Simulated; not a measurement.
# IEr, a composed functional: a self-consistent calculation at fixed positions

Program: an electronic-structure code (development build), plane waves with its own PAW datasets. The cell is a known structure type with other elements put in, then strained and with its atoms displaced. It was generated, and needn't be a real material.

## Input

Lengths are in Å, energies in eV and positions fractional. Keys for the starting density, mixing and convergence are left out.

```yaml
crystal:
  lattice:
    - [-0.014662, 3.166531, 3.138368]
    - [3.119834, -0.036762, 3.160468]
    - [3.077666, 3.146463, 0.005406]
  atoms:
    - { symbol: I, position: [0.98771, 0.999172, 0.994926] }
    - { symbol: Er, position: [0.520715, 0.502279, 0.491277] }
kpoints:
  mp_grid: { grid: [5, 5, 5], shift: [0.0, 0.5, 0.5] }
magnetization:
  spin_polarized: false
scf:
  occupations: { method: fermi_dirac }
  lower_state_search: standard
hamiltonian:
  pseudopotentials: { kind: paw }
  xc: { exchange: r2scan, correlation: pbesol }
basis:
  ecutwfc: 500
```

## Result

- Free energy: -19647.7253 eV per cell, -9823.8626 eV per atom (its zero depends on the PAW datasets)
- Energy extrapolated to zero smearing: -19647.5550 eV per cell
- Valence electrons: 39
- k-points at the start of the run: 63
- Spin: not polarised

Electrons near each atom are the smooth valence density's integral over a sphere (radii in Å: I 1.40, Er 1.40). The spheres may overlap, only waves up to 11 Å⁻¹ are summed, and the values aren't ionic charges.

| Atom | Electrons |
|---|---|
| I 1 | 15.22 |
| Er 2 | 20.08 |

Long-wave Fourier components of the smooth valence density, as its integral over the cell times exp(-iG·r), in electrons:

| h k l | d, Å | Re | Im |
|---|---|---|---|
| 0 1 0 | 3.667 | -4.61 | 0.30 |
| 1 0 0 | 3.633 | -4.49 | 3.04 |
| 1 1 1 | 3.611 | -4.60 | 2.81 |
| 0 0 1 | 3.602 | -4.56 | -0.52 |
| 1 0 1 | 3.175 | 25.6 | 0.00 |
| 1 1 0 | 3.147 | 25.3 | -1.32 |
| 0 1 1 | 3.106 | 25.3 | 0.99 |
| 0 1 -1 | 2.241 | 19.1 | -1.01 |
| 1 -1 0 | 2.240 | 19.1 | -0.81 |
| 2 1 1 | 2.229 | 18.7 | -1.13 |
| 1 2 1 | 2.220 | 18.9 | -0.32 |
| 1 0 -1 | 2.201 | 18.6 | -1.78 |
| 1 1 2 | 2.200 | 18.7 | 0.66 |
| 1 -1 1 | 1.923 | -3.84 | 1.21 |

This state isn't known to be the ground state.
